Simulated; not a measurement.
# Rb2O4H6, r2SCAN: a self-consistent calculation at fixed positions

Program: an electronic-structure code (development build), plane waves with its own PAW datasets. The cell is a known structure type with other elements put in, at an estimated volume, with no exact symmetry. It was generated, and needn't be a real material.

## Input

Lengths are in Å, energies in eV and positions fractional. Keys for the starting density, mixing and convergence are left out.

```yaml
crystal:
  lattice:
    - [0.03788728, 4.33551973, -0.04479163]
    - [4.19840356, 0.03788728, -0.04677487]
    - [2.20070627, 2.26576405, -7.49775082]
  atoms:
    - { symbol: Rb, position: [0.897443, 0.139657, 0.740155] }
    - { symbol: Rb, position: [0.142367, 0.848492, 0.239583] }
    - { symbol: O, position: [0.720989, 0.427799, 0.088114] }
    - { symbol: O, position: [0.434602, 0.70737, 0.598182] }
    - { symbol: O, position: [0.282977, 0.529448, 0.905322] }
    - { symbol: O, position: [0.523158, 0.295817, 0.409019] }
    - { symbol: H, position: [0.613452, 0.377246, 0.233113] }
    - { symbol: H, position: [0.414658, 0.647399, 0.743086] }
    - { symbol: H, position: [0.464302, 0.506324, 0.99468] }
    - { symbol: H, position: [0.455466, 0.972863, 0.497651] }
    - { symbol: H, position: [0.006595, 0.521103, 0.003172] }
    - { symbol: H, position: [0.488661, 0.506946, 0.499976] }
kpoints:
  mp_grid: { grid: [4, 5, 3], shift: [0.0, 0.5, 0.0] }
magnetization:
  spin_polarized: false
scf:
  occupations: { method: fermi_dirac }
  lower_state_search: "off"
hamiltonian:
  pseudopotentials: { kind: paw }
  xc: r2scan
basis:
  ecutwfc: 500
```

## Result

- Free energy: -8928.9556 eV per cell, -744.0796 eV per atom (its zero depends on the PAW datasets)
- Energy extrapolated to zero smearing: -8928.9556 eV per cell
- Valence electrons: 48
- k-points at the start of the run: 31
- Spin: not polarised

Electrons near each atom are the smooth valence density's integral over a sphere (radii in Å: Rb 1.40, O 0.95, H 0.66). The spheres may overlap, only waves up to 11 Å⁻¹ are summed, and the values aren't ionic charges.

| Atom | Electrons |
|---|---|
| Rb 1 | 7.45 |
| Rb 2 | 7.45 |
| O 3 | 5.84 |
| O 4 | 5.91 |
| O 5 | 5.85 |
| O 6 | 5.77 |
| H 7 | 0.90 |
| H 8 | 0.92 |
| H 9 | 0.68 |
| H 10 | 0.78 |
| H 11 | 0.78 |
| H 12 | 0.69 |

Long-wave Fourier components of the smooth valence density, as its integral over the cell times exp(-iG·r), in electrons:

| h k l | d, Å | Re | Im |
|---|---|---|---|
| 0 0 1 | 7.449 | 0.19 | 0.37 |
| 1 0 1 | 4.185 | 8.13 | 1.72 |
| 1 0 0 | 4.139 | -6.40 | -2.61 |
| 0 1 1 | 4.063 | -6.75 | -0.53 |
| 0 1 0 | 4.017 | -8.13 | -0.86 |
| 0 0 2 | 3.725 | -1.07 | -1.48 |
| 1 0 2 | 3.300 | -4.87 | -0.65 |
| 0 1 2 | 3.241 | -4.64 | -2.26 |
| 1 0 -1 | 3.233 | 6.02 | 0.16 |
| 0 1 -1 | 3.171 | -5.92 | -0.53 |
| 1 1 1 | 3.042 | 1.26 | 0.25 |
| 1 -1 0 | 2.989 | -1.94 | 0.40 |
| 1 1 2 | 2.846 | -18.9 | -1.52 |
| 1 1 0 | 2.787 | 17.2 | 0.27 |

This state isn't known to be the ground state.
